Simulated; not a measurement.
# C4O8, a composed functional: a self-consistent calculation at fixed positions

Program: an electronic-structure code (development build), plane waves with its own PAW datasets. The cell is strained, with displaced atoms. It was generated, and needn't be a real material.

## Input

Lengths are in Å, energies in eV and positions fractional. Keys for the starting density, mixing and convergence are left out.

```yaml
crystal:
  lattice:
    - [5.84786434, -0.00253941, -0.04346575]
    - [-0.00253941, 5.7197953, -0.00154253]
    - [-0.04346575, -0.00154253, 5.68414872]
  atoms:
    - { symbol: C, position: [0.00053389, 0.00587569, 0.98465677] }
    - { symbol: C, position: [0.49990802, 0.02544229, 0.49609829] }
    - { symbol: C, position: [0.49482815, 0.49413885, 0.98141376] }
    - { symbol: C, position: [0.99709099, 0.47827393, 0.49333358] }
    - { symbol: O, position: [0.11009212, 0.09314965, 0.10106761] }
    - { symbol: O, position: [0.40863015, 0.87550823, 0.60237912] }
    - { symbol: O, position: [0.59437523, 0.39990716, 0.88037858] }
    - { symbol: O, position: [0.89965386, 0.61066161, 0.36572796] }
    - { symbol: O, position: [0.86918315, 0.87713776, 0.86830704] }
    - { symbol: O, position: [0.61745126, 0.12836718, 0.39998147] }
    - { symbol: O, position: [0.38537894, 0.62060094, 0.11543449] }
    - { symbol: O, position: [0.10644336, 0.37987748, 0.5814854] }
kpoints:
  mp_grid: { grid: [3, 3, 3], shift: [0.5, 0.0, 0.5] }
magnetization:
  spin_polarized: false
scf:
  occupations: { method: fermi_dirac }
  lower_state_search: "off"
hamiltonian:
  pseudopotentials: { kind: paw }
  xc: { exchange: { rpbe: 0.28, rpw86: 0.72 }, correlation: pbe }
basis:
  ecutwfc: 420
```

## Result

- Free energy: -5581.0120 eV per cell, -465.0843 eV per atom (its zero depends on the PAW datasets)
- Energy extrapolated to zero smearing: -5581.0120 eV per cell
- Valence electrons: 64
- k-points at the start of the run: 14
- Spin: not polarised

Electrons near each atom are the smooth valence density's integral over a sphere (radii in Å: C 1.06, O 0.95). The spheres may overlap, only waves up to 11 Å⁻¹ are summed, and the values aren't ionic charges.

| Atom | Electrons |
|---|---|
| C 1 | 6.30 |
| C 2 | 6.49 |
| C 3 | 6.71 |
| C 4 | 6.95 |
| O 5 | 6.25 |
| O 6 | 5.98 |
| O 7 | 6.39 |
| O 8 | 5.98 |
| O 9 | 5.86 |
| O 10 | 6.22 |
| O 11 | 5.89 |
| O 12 | 6.41 |

Long-wave Fourier components of the smooth valence density, as its integral over the cell times exp(-iG·r), in electrons:

| h k l | d, Å | Re | Im |
|---|---|---|---|
| 1 0 0 | 5.847 | -0.67 | 0.49 |
| 0 1 0 | 5.720 | -0.48 | 0.15 |
| 0 0 1 | 5.684 | -1.09 | -0.08 |
| 1 0 -1 | 4.107 | 1.15 | 1.16 |
| 1 -1 0 | 4.091 | 0.34 | 0.79 |
| 1 1 0 | 4.087 | 0.20 | 0.35 |
| 1 0 1 | 4.045 | -1.59 | -2.17 |
| 0 1 -1 | 4.033 | 0.27 | 0.93 |
| 0 1 1 | 4.031 | 0.15 | 3.35 |
| 1 -1 -1 | 3.336 | 27.0 | -3.89 |
| 1 1 -1 | 3.336 | 25.4 | -0.83 |
| 1 -1 1 | 3.304 | 25.2 | 1.35 |
| 1 1 1 | 3.301 | 24.4 | 0.20 |
| 2 0 0 | 2.924 | 15.2 | -0.01 |

This state isn't known to be the ground state.
